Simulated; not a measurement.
# Bi4Cl4Se4, PBE: a self-consistent calculation at fixed positions

Program: an electronic-structure code (development build), plane waves with its own PAW datasets. The cell is a known structure type with other elements put in, at an estimated volume. It was generated, and needn't be a real material.

## Input

Lengths are in Å, energies in eV and positions fractional. Keys for the starting density, mixing and convergence are left out.

```yaml
crystal:
  lattice:
    - [7.95503, 0.0, 0.0]
    - [0.0, 10.196902, 0.0]
    - [0.0, 0.0, 4.132483]
  atoms:
    - { symbol: Bi, position: [0.14, 0.138, 0.25] }
    - { symbol: Bi, position: [0.86, 0.862, 0.75] }
    - { symbol: Bi, position: [0.64, 0.362, 0.25] }
    - { symbol: Bi, position: [0.36, 0.638, 0.75] }
    - { symbol: Cl, position: [0.5, 0.79, 0.25] }
    - { symbol: Cl, position: [0.5, 0.21, 0.75] }
    - { symbol: Cl, position: [0.0, 0.71, 0.25] }
    - { symbol: Cl, position: [0.0, 0.29, 0.75] }
    - { symbol: Se, position: [0.77, 0.04, 0.25] }
    - { symbol: Se, position: [0.23, 0.96, 0.75] }
    - { symbol: Se, position: [0.27, 0.46, 0.25] }
    - { symbol: Se, position: [0.73, 0.54, 0.75] }
kpoints:
  mp_grid: { grid: [3, 2, 4], shift: [0.5, 0.0, 0.0] }
magnetization:
  spin_polarized: false
scf:
  occupations: { method: fermi_dirac }
  lower_state_search: "off"
hamiltonian:
  pseudopotentials: { kind: paw }
  xc: pbe
basis:
  ecutwfc: 420
```

## Result

- Free energy: -75786.8131 eV per cell, -6315.5678 eV per atom (its zero depends on the PAW datasets)
- Energy extrapolated to zero smearing: -75786.8122 eV per cell
- Valence electrons: 152
- k-points at the start of the run: 12
- Spin: not polarised

Electrons near each atom are the smooth valence density's integral over a sphere (radii in Å: Bi 1.40, Cl 1.28, Se 1.40). The spheres may overlap, only waves up to 11 Å⁻¹ are summed, and the values aren't ionic charges.

| Atom | Electrons |
|---|---|
| Bi 1 | 12.57 |
| Bi 2 | 12.57 |
| Bi 3 | 12.57 |
| Bi 4 | 12.57 |
| Cl 5 | 6.19 |
| Cl 6 | 6.19 |
| Cl 7 | 6.19 |
| Cl 8 | 6.19 |
| Se 9 | 14.89 |
| Se 10 | 14.89 |
| Se 11 | 14.89 |
| Se 12 | 14.89 |

Long-wave Fourier components of the smooth valence density, as its integral over the cell times exp(-iG·r), in electrons:

| h k l | d, Å | Re | Im |
|---|---|---|---|
| 1 1 0 | 6.272 | 21.7 | 0.00 |
| 1 -1 0 | 6.272 | 21.7 | 0.00 |
| 0 2 0 | 5.098 | 21.5 | 0.00 |
| 1 2 0 | 4.293 | -6.72 | 0.00 |
| 1 -2 0 | 4.293 | 6.72 | 0.00 |
| 2 0 0 | 3.978 | -37.3 | 0.00 |
| 0 1 1 | 3.830 | -23.8 | 0.00 |
| 0 1 -1 | 3.830 | 23.8 | 0.00 |
| 2 1 0 | 3.706 | -25.3 | 0.00 |
| 2 -1 0 | 3.706 | 25.3 | 0.00 |
| 1 1 1 | 3.451 | 27.7 | 0.00 |
| 1 1 -1 | 3.451 | -27.7 | 0.00 |
| 1 -1 1 | 3.451 | 27.7 | 0.00 |
| 1 -1 -1 | 3.451 | -27.7 | 0.00 |

This state isn't known to be the ground state.
